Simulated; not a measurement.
# LaI2, a composed functional: a self-consistent calculation at fixed positions

Program: an electronic-structure code (development build), plane waves with its own PAW datasets. The cell is strained, with displaced atoms. It was generated, and needn't be a real material.

## Input

Lengths are in Å, energies in eV and positions fractional. Keys for the starting density, mixing and convergence are left out.

```yaml
crystal:
  lattice:
    - [0.011499, 3.96405, 0.110443]
    - [3.681214, 0.011499, -0.033023]
    - [1.90517, 1.791077, -6.793861]
  atoms:
    - { symbol: La, position: [0.998018, 0.006053, 0.004037] }
    - { symbol: I, position: [0.382902, 0.360739, 0.265773] }
    - { symbol: I, position: [0.649041, 0.664819, 0.72257] }
kpoints:
  mp_grid: { grid: [5, 5, 3], shift: [0.0, 0.0, 0.0] }
magnetization:
  spin_polarized: false
scf:
  occupations: { method: fermi_dirac }
  lower_state_search: "off"
hamiltonian:
  pseudopotentials: { kind: paw }
  xc: { exchange: pbe, correlation: none }
basis:
  ecutwfc: 420
```

## Result

- Free energy: -21037.7256 eV per cell, -7012.5752 eV per atom (its zero depends on the PAW datasets)
- Energy extrapolated to zero smearing: -21037.6951 eV per cell
- Valence electrons: 45
- k-points at the start of the run: 38
- Spin: not polarised

Electrons near each atom are the smooth valence density's integral over a sphere (radii in Å: La 1.40, I 1.40). The spheres may overlap, only waves up to 11 Å⁻¹ are summed, and the values aren't ionic charges.

| Atom | Electrons |
|---|---|
| La 1 | 8.28 |
| I 2 | 15.21 |
| I 3 | 15.19 |

Long-wave Fourier components of the smooth valence density, as its integral over the cell times exp(-iG·r), in electrons:

| h k l | d, Å | Re | Im |
|---|---|---|---|
| 0 0 1 | 6.824 | 4.62 | -0.36 |
| 1 0 0 | 3.861 | -10.6 | 1.72 |
| 1 0 1 | 3.746 | -9.94 | 0.92 |
| 0 1 1 | 3.570 | -11.8 | 0.42 |
| 0 1 0 | 3.538 | -8.23 | 0.88 |
| 0 0 2 | 3.412 | -16.6 | -1.86 |
| 1 0 -1 | 3.074 | 21.2 | -2.17 |
| 1 0 2 | 2.906 | 20.4 | -0.60 |
| 0 1 2 | 2.887 | 18.9 | -0.44 |
| 0 1 -1 | 2.837 | 20.6 | -2.04 |
| 1 1 1 | 2.705 | 21.3 | -2.78 |
| 1 -1 0 | 2.687 | 21.2 | -0.20 |
| 1 -1 -1 | 2.545 | 2.53 | 0.23 |
| 1 1 0 | 2.537 | -0.88 | 0.60 |

This state isn't known to be the ground state.
